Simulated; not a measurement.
# K2OsO2Br4, a composed functional: a self-consistent calculation at fixed positions

Program: an electronic-structure code (development build), plane waves with its own PAW datasets. The cell is a known structure type with other elements put in, at an estimated volume. It was generated, and needn't be a real material.

## Input

Lengths are in Å, energies in eV and positions fractional. Keys for the starting density, mixing and convergence are left out.

```yaml
crystal:
  lattice:
    - [-3.646963, 3.646963, 4.565616]
    - [3.646963, -3.646963, 4.565616]
    - [3.646963, 3.646963, -4.565616]
  atoms:
    - { symbol: K, position: [0.75, 0.25, 0.5] }
    - { symbol: K, position: [0.25, 0.75, 0.5] }
    - { symbol: Os, position: [0.0, 0.0, 0.0] }
    - { symbol: O, position: [0.1999, 0.1999, 0.0] }
    - { symbol: O, position: [0.8001, 0.8001, 0.0] }
    - { symbol: Br, position: [0.2406, 0.2406, 0.4812] }
    - { symbol: Br, position: [0.2406, 0.7594, 0.0] }
    - { symbol: Br, position: [0.7594, 0.7594, 0.5188] }
    - { symbol: Br, position: [0.7594, 0.2406, 0.0] }
kpoints:
  mp_grid: { grid: [3, 3, 4], shift: [0.0, 0.0, 0.5] }
magnetization:
  spin_polarized: false
scf:
  occupations: { method: fermi_dirac }
  lower_state_search: "off"
hamiltonian:
  pseudopotentials: { kind: paw }
  xc: { exchange: r2scan, correlation: pbe }
basis:
  ecutwfc: 500
```

## Result

- Free energy: -26793.3984 eV per cell, -2977.0443 eV per atom (its zero depends on the PAW datasets)
- Energy extrapolated to zero smearing: -26793.3981 eV per cell
- Valence electrons: 74
- k-points at the start of the run: 12
- Spin: not polarised

Electrons near each atom are the smooth valence density's integral over a sphere (radii in Å: K 1.40, Os 1.40, O 0.95, Br 1.40). The spheres may overlap, only waves up to 11 Å⁻¹ are summed, and the values aren't ionic charges.

| Atom | Electrons |
|---|---|
| K 1 | 7.80 |
| K 2 | 7.80 |
| Os 3 | 15.38 |
| O 4 | 5.60 |
| O 5 | 5.60 |
| Br 6 | 6.20 |
| Br 7 | 6.20 |
| Br 8 | 6.20 |
| Br 9 | 6.20 |

Long-wave Fourier components of the smooth valence density, as the integral over the cell of the density times exp(-iG·r), in electrons:

| h k l | d, Å | Re | Im |
|---|---|---|---|
| 0 1 0 | 5.699 | 18.0 | 0.00 |
| 0 1 -1 | 5.699 | 18.0 | 0.00 |
| 1 0 0 | 5.699 | 18.0 | 0.00 |
| 1 0 -1 | 5.699 | 18.0 | 0.00 |
| 0 0 1 | 5.158 | 9.65 | 0.00 |
| 1 -1 0 | 5.158 | 9.65 | 0.00 |
| 1 1 -1 | 4.566 | 9.43 | 0.00 |
| 1 -1 -1 | 3.647 | 16.5 | 0.00 |
| 1 -1 1 | 3.647 | 16.5 | 0.00 |
| 0 2 -1 | 3.419 | 13.4 | 0.00 |
| 1 1 0 | 3.419 | 13.4 | 0.00 |
| 1 1 -2 | 3.419 | 13.4 | 0.00 |
| 2 0 -1 | 3.419 | 13.4 | 0.00 |
| 2 -1 -1 | 3.072 | 11.1 | 0.00 |

This state isn't known to be the ground state.
